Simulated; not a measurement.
# NdAs, a composed functional: a self-consistent calculation at fixed positions

Program: an electronic-structure code (development build), plane waves with its own PAW datasets. The cell is a known structure type with other elements put in, at an estimated volume. It was generated, and needn't be a real material.

## Input

Lengths are in Å, energies in eV and positions fractional. Keys for the starting density, mixing and convergence are left out.

```yaml
crystal:
  lattice:
    - [0.0, 2.986264, 2.986264]
    - [2.986264, 0.0, 2.986264]
    - [2.986264, 2.986264, 0.0]
  atoms:
    - { symbol: Nd, position: [0.0, 0.0, 0.0] }
    - { symbol: As, position: [0.5, 0.5, 0.5] }
kpoints:
  mp_grid: { grid: [5, 5, 5], shift: [0.0, 0.0, 0.0] }
magnetization:
  spin_polarized: false
scf:
  occupations: { method: gaussian, width: 0.0185 }
  lower_state_search: "off"
hamiltonian:
  pseudopotentials: { kind: paw }
  xc: { exchange: { b88: 0.3, rpw86: 0.7 }, correlation: pbe }
basis:
  ecutwfc: 420
```

## Result

- Free energy: -12263.7324 eV per cell, -6131.8662 eV per atom (its zero depends on the PAW datasets)
- Energy extrapolated to zero smearing: -12263.7298 eV per cell
- Valence electrons: 29
- k-points at the start of the run: 10
- Spin: not polarised

Electrons near each atom are the smooth valence density's integral over a sphere (radii in Å: Nd 1.40, As 1.40). The spheres may overlap, only waves up to 11 Å⁻¹ are summed, and the values aren't ionic charges.

| Atom | Electrons |
|---|---|
| Nd 1 | 11.50 |
| As 2 | 14.22 |

Long-wave Fourier components of the smooth valence density, as its integral over the cell times exp(-iG·r), in electrons:

| h k l | d, Å | Re | Im |
|---|---|---|---|
| 0 0 1 | 3.448 | -3.40 | 0.00 |
| 0 1 0 | 3.448 | -3.40 | 0.00 |
| 1 0 0 | 3.448 | -3.40 | 0.00 |
| 1 1 1 | 3.448 | -3.40 | 0.00 |
| 0 1 1 | 2.986 | 16.5 | 0.00 |
| 1 0 1 | 2.986 | 16.5 | 0.00 |
| 1 1 0 | 2.986 | 16.5 | 0.00 |
| 0 1 -1 | 2.112 | 11.1 | 0.00 |
| 1 0 -1 | 2.112 | 11.1 | 0.00 |
| 1 1 2 | 2.112 | 11.1 | 0.00 |
| 1 2 1 | 2.112 | 11.1 | 0.00 |
| 1 -1 0 | 2.112 | 11.1 | 0.00 |
| 2 1 1 | 2.112 | 11.1 | 0.00 |
| 0 1 2 | 1.801 | -3.98 | 0.00 |

A later search on this cell and these settings reached a state 8.1 meV per atom lower, so the state above isn't the ground state.
